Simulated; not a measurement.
# Na2O8Pt6, PBE: a self-consistent calculation at fixed positions

Program: an electronic-structure code (development build), plane waves with its own PAW datasets. The cell is a slab in vacuum. It was generated, and needn't be a real material.

## Input

Lengths are in Å, energies in eV and positions fractional. Keys for the starting density, mixing and convergence are left out.

```yaml
crystal:
  lattice:
    - [5.734478, 0.0, 0.0]
    - [-0.046293, -5.729892, 0.0]
    - [0.0, 0.0, 17.895042]
  atoms:
    - { symbol: Na, position: [0.995388, 0.992439, 0.278391] }
    - { symbol: Na, position: [0.501208, 0.503853, 0.120189] }
    - { symbol: O, position: [0.249424, 0.254324, 0.036225] }
    - { symbol: O, position: [0.748221, 0.251409, 0.196188] }
    - { symbol: O, position: [0.74882, 0.750466, 0.038377] }
    - { symbol: O, position: [0.241917, 0.755292, 0.197164] }
    - { symbol: O, position: [0.748771, 0.743948, 0.199002] }
    - { symbol: O, position: [0.254012, 0.750378, 0.042969] }
    - { symbol: O, position: [0.241135, 0.25004, 0.200574] }
    - { symbol: O, position: [0.746831, 0.242287, 0.040051] }
    - { symbol: Pt, position: [0.001306, 0.244697, 0.118738] }
    - { symbol: Pt, position: [0.738635, 0.497033, 0.278348] }
    - { symbol: Pt, position: [0.009014, 0.747703, 0.120338] }
    - { symbol: Pt, position: [0.249554, 0.496281, 0.279744] }
    - { symbol: Pt, position: [0.505001, 0.001526, 0.200587] }
    - { symbol: Pt, position: [0.500169, 0.005845, 0.038124] }
kpoints:
  mp_grid: { grid: [3, 3, 1], shift: [0.0, 0.5, 0.0] }
magnetization:
  spin_polarized: false
scf:
  occupations: { method: fermi_dirac }
  lower_state_search: "off"
hamiltonian:
  pseudopotentials: { kind: paw }
  xc: pbe
basis:
  ecutwfc: 420
```

## Result

- Free energy: -82634.0170 eV per cell, -5164.6261 eV per atom (its zero depends on the PAW datasets)
- Energy extrapolated to zero smearing: -82633.7879 eV per cell
- Valence electrons: 174
- k-points at the start of the run: 5
- Spin: not polarised

Electrons near each atom are the smooth valence density's integral over a sphere (radii in Å: Na 1.40, O 0.95, Pt 1.40). The spheres may overlap, only waves up to 11 Å⁻¹ are summed, and the values aren't ionic charges.

| Atom | Electrons |
|---|---|
| Na 1 | 8.31 |
| Na 2 | 8.44 |
| O 3 | 5.51 |
| O 4 | 5.71 |
| O 5 | 5.50 |
| O 6 | 5.71 |
| O 7 | 5.69 |
| O 8 | 5.56 |
| O 9 | 5.68 |
| O 10 | 5.56 |
| Pt 11 | 17.16 |
| Pt 12 | 16.92 |
| Pt 13 | 17.26 |
| Pt 14 | 16.88 |
| Pt 15 | 17.14 |
| Pt 16 | 17.09 |

Long-wave Fourier components of the smooth valence density, as its integral over the cell times exp(-iG·r), in electrons:

| h k l | d, Å | Re | Im |
|---|---|---|---|
| 0 0 1 | 17.895 | 77.8 | -123 |
| 0 0 2 | 8.947 | -33.4 | -69.7 |
| 0 0 3 | 5.965 | -7.14 | -0.02 |
| 1 0 0 | 5.734 | -0.92 | -0.23 |
| 0 1 0 | 5.730 | -0.09 | -0.77 |
| 1 0 1 | 5.461 | -4.24 | -4.51 |
| 1 0 -1 | 5.461 | -4.23 | 3.90 |
| 0 1 1 | 5.457 | 17.8 | 8.99 |
| 0 1 -1 | 5.457 | 18.0 | -9.96 |
| 1 0 2 | 4.828 | -6.64 | -4.28 |
| 1 0 -2 | 4.828 | -6.00 | 3.20 |
| 0 1 2 | 4.825 | 20.9 | -16.0 |
| 0 1 -2 | 4.825 | 20.3 | 15.0 |
| 0 0 4 | 4.474 | 21.3 | -23.9 |

This state isn't known to be the ground state.
